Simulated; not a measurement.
# Sr7S8, PBE: a self-consistent calculation at fixed positions

Program: an electronic-structure code (development build), plane waves with its own PAW datasets. The cell is a crystal's, with a point defect. It was generated, and needn't be a real material.

## Input

Lengths are in Å, energies in eV and positions fractional. Keys for the starting density, mixing and convergence are left out.

```yaml
crystal:
  lattice:
    - [0.0, 6.02369115, 6.02369115]
    - [6.02369115, 0.0, 6.02369115]
    - [6.02369115, 6.02369115, 0.0]
  atoms:
    - { symbol: Sr, position: [0.0, 0.0, 0.5] }
    - { symbol: Sr, position: [0.0, 0.5, 0.0] }
    - { symbol: Sr, position: [0.0, 0.5, 0.5] }
    - { symbol: Sr, position: [0.5, 0.0, 0.0] }
    - { symbol: Sr, position: [0.5, 0.0, 0.5] }
    - { symbol: Sr, position: [0.5, 0.5, 0.0] }
    - { symbol: Sr, position: [0.5, 0.5, 0.5] }
    - { symbol: S, position: [0.25, 0.25, 0.25] }
    - { symbol: S, position: [0.248766986, 0.248766986, 0.751233014], spin: 0.1667 }
    - { symbol: S, position: [0.248766986, 0.751233014, 0.248766986], spin: 0.1667 }
    - { symbol: S, position: [0.248766986, 0.751233014, 0.751233014], spin: 0.1667 }
    - { symbol: S, position: [0.751233014, 0.248766986, 0.248766986], spin: 0.1667 }
    - { symbol: S, position: [0.751233014, 0.248766986, 0.751233014], spin: 0.1667 }
    - { symbol: S, position: [0.751233014, 0.751233014, 0.248766986], spin: 0.1667 }
    - { symbol: S, position: [0.75, 0.75, 0.75] }
kpoints:
  mp_grid: { grid: [3, 3, 3], shift: [0.0, 0.0, 0.0] }
magnetization:
  spin_polarized: true
scf:
  occupations: { method: fermi_dirac, width: 0.0121 }
hamiltonian:
  pseudopotentials: { kind: paw }
  xc: pbe
basis:
  ecutwfc: 420
total_charge: -1
```

## Result

- Free energy: -32048.5181 eV per cell, -2136.5679 eV per atom (its zero depends on the PAW datasets)
- Energy extrapolated to zero smearing: -32048.5150 eV per cell
- Valence electrons: 119
- k-points at the start of the run: 4
- Spin: collinear
- Total spin moment of the cell: about 0.8 μB

Electrons near each atom are the smooth valence density's integral over a sphere (radii in Å: Sr 1.40, S 1.32). The spheres may overlap, only waves up to 11 Å⁻¹ are summed, and the values aren't ionic charges. The spin moments are the program's own, from other spheres that don't overlap.

| Atom | Electrons | Spin moment, μB |
|---|---|---|
| Sr 1 | 8.05 | 0.00 |
| Sr 2 | 8.05 | 0.00 |
| Sr 3 | 8.05 | 0.00 |
| Sr 4 | 8.05 | 0.00 |
| Sr 5 | 8.05 | 0.00 |
| Sr 6 | 8.05 | 0.00 |
| Sr 7 | 8.07 | 0.01 |
| S 8 | 5.39 | 0.00 |
| S 9 | 5.31 | 0.11 |
| S 10 | 5.31 | 0.11 |
| S 11 | 5.31 | 0.11 |
| S 12 | 5.31 | 0.11 |
| S 13 | 5.31 | 0.11 |
| S 14 | 5.31 | 0.11 |
| S 15 | 5.39 | 0.00 |

Long-wave Fourier components of the smooth valence density, as its integral over the cell times exp(-iG·r), in electrons:

| h k l | d, Å | Re | Im |
|---|---|---|---|
| 0 0 1 | 6.956 | -7.98 | 0.00 |
| 0 1 0 | 6.956 | -7.98 | 0.00 |
| 1 0 0 | 6.956 | -7.98 | 0.00 |
| 1 1 1 | 6.956 | -7.98 | 0.00 |
| 0 1 1 | 6.024 | -7.65 | 0.00 |
| 1 0 1 | 6.024 | -7.65 | 0.00 |
| 1 1 0 | 6.024 | -7.65 | 0.00 |
| 1 2 1 | 4.259 | -6.32 | 0.00 |
| 2 1 1 | 4.259 | -6.32 | 0.00 |
| 0 1 -1 | 4.259 | -6.32 | 0.00 |
| 1 0 -1 | 4.259 | -6.32 | 0.00 |
| 1 1 2 | 4.259 | -6.32 | 0.00 |
| 1 -1 0 | 4.259 | -6.32 | 0.00 |
| 0 1 2 | 3.632 | -5.62 | 0.00 |

This state isn't known to be the ground state.
